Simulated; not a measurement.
# O6Rb2Na4B2, a composed functional: a self-consistent calculation at fixed positions

Program: an electronic-structure code (development build), plane waves with its own PAW datasets. The cell is strained, with displaced atoms. It was generated, and needn't be a real material.

## Input

Lengths are in Å, energies in eV and positions fractional. Keys for the starting density, mixing and convergence are left out.

```yaml
crystal:
  lattice:
    - [6.220341, 0.001815, 0.067629]
    - [0.001681, 5.797105, -0.120382]
    - [0.061189, -0.117606, 5.596316]
  atoms:
    - { symbol: O, position: [0.23096, 0.967276, 0.635715] }
    - { symbol: O, position: [0.223322, 0.570509, 0.631683] }
    - { symbol: O, position: [0.760724, 0.021907, 0.342316] }
    - { symbol: O, position: [0.747816, 0.462162, 0.341028] }
    - { symbol: Rb, position: [0.76058, 0.749488, 0.870972] }
    - { symbol: Rb, position: [0.240198, 0.240988, 0.106958] }
    - { symbol: O, position: [0.245357, 0.764345, 0.052972] }
    - { symbol: O, position: [0.739354, 0.234219, 0.967981] }
    - { symbol: Na, position: [0.473916, 0.723681, 0.350935] }
    - { symbol: Na, position: [0.022893, 0.743826, 0.338368] }
    - { symbol: Na, position: [0.9738, 0.260164, 0.637138] }
    - { symbol: Na, position: [0.510699, 0.234018, 0.64974] }
    - { symbol: B, position: [0.24623, 0.746337, 0.78092] }
    - { symbol: B, position: [0.748146, 0.245419, 0.208382] }
kpoints:
  mp_grid: { grid: [3, 3, 3], shift: [0.0, 0.0, 0.0] }
magnetization:
  spin_polarized: false
scf:
  occupations: { method: fermi_dirac, width: 0.0104 }
  lower_state_search: "off"
hamiltonian:
  pseudopotentials: { kind: paw }
  xc: { exchange: r2scan, correlation: pbe }
basis:
  ecutwfc: 500
```

## Result

- Free energy: -16247.4249 eV per cell, -1160.5304 eV per atom (its zero depends on the PAW datasets)
- Energy extrapolated to zero smearing: -16247.4249 eV per cell
- Valence electrons: 96
- k-points at the start of the run: 14
- Spin: not polarised

Electrons near each atom are the smooth valence density's integral over a sphere (radii in Å: O 0.95, Rb 1.40, Na 1.40, B 1.15). The spheres may overlap, only waves up to 11 Å⁻¹ are summed, and the values aren't ionic charges.

| Atom | Electrons |
|---|---|
| O 1 | 5.76 |
| O 2 | 5.96 |
| O 3 | 5.76 |
| O 4 | 5.83 |
| Rb 5 | 7.49 |
| Rb 6 | 7.49 |
| O 7 | 5.78 |
| O 8 | 5.91 |
| Na 9 | 8.44 |
| Na 10 | 8.57 |
| Na 11 | 8.39 |
| Na 12 | 8.35 |
| B 13 | 4.65 |
| B 14 | 4.77 |

Long-wave Fourier components of the smooth valence density, as its integral over the cell times exp(-iG·r), in electrons:

| h k l | d, Å | Re | Im |
|---|---|---|---|
| 1 0 0 | 6.219 | 2.69 | -0.49 |
| 0 1 0 | 5.793 | 0.82 | 1.51 |
| 0 0 1 | 5.592 | -10.6 | -1.84 |
| 1 1 0 | 4.242 | 12.0 | 0.91 |
| 1 -1 0 | 4.236 | -12.1 | -1.67 |
| 1 0 1 | 4.204 | 5.76 | 1.33 |
| 1 0 -1 | 4.114 | -7.37 | 1.03 |
| 0 1 -1 | 4.110 | -9.99 | -2.55 |
| 0 1 1 | 3.942 | 13.4 | 0.41 |
| 1 -1 1 | 3.453 | 3.48 | -2.26 |
| 1 1 -1 | 3.405 | -1.64 | 3.76 |
| 1 1 1 | 3.354 | -2.73 | -2.14 |
| 1 -1 -1 | 3.305 | 1.19 | 0.11 |
| 2 0 0 | 3.110 | -13.1 | -1.59 |

This state isn't known to be the ground state.
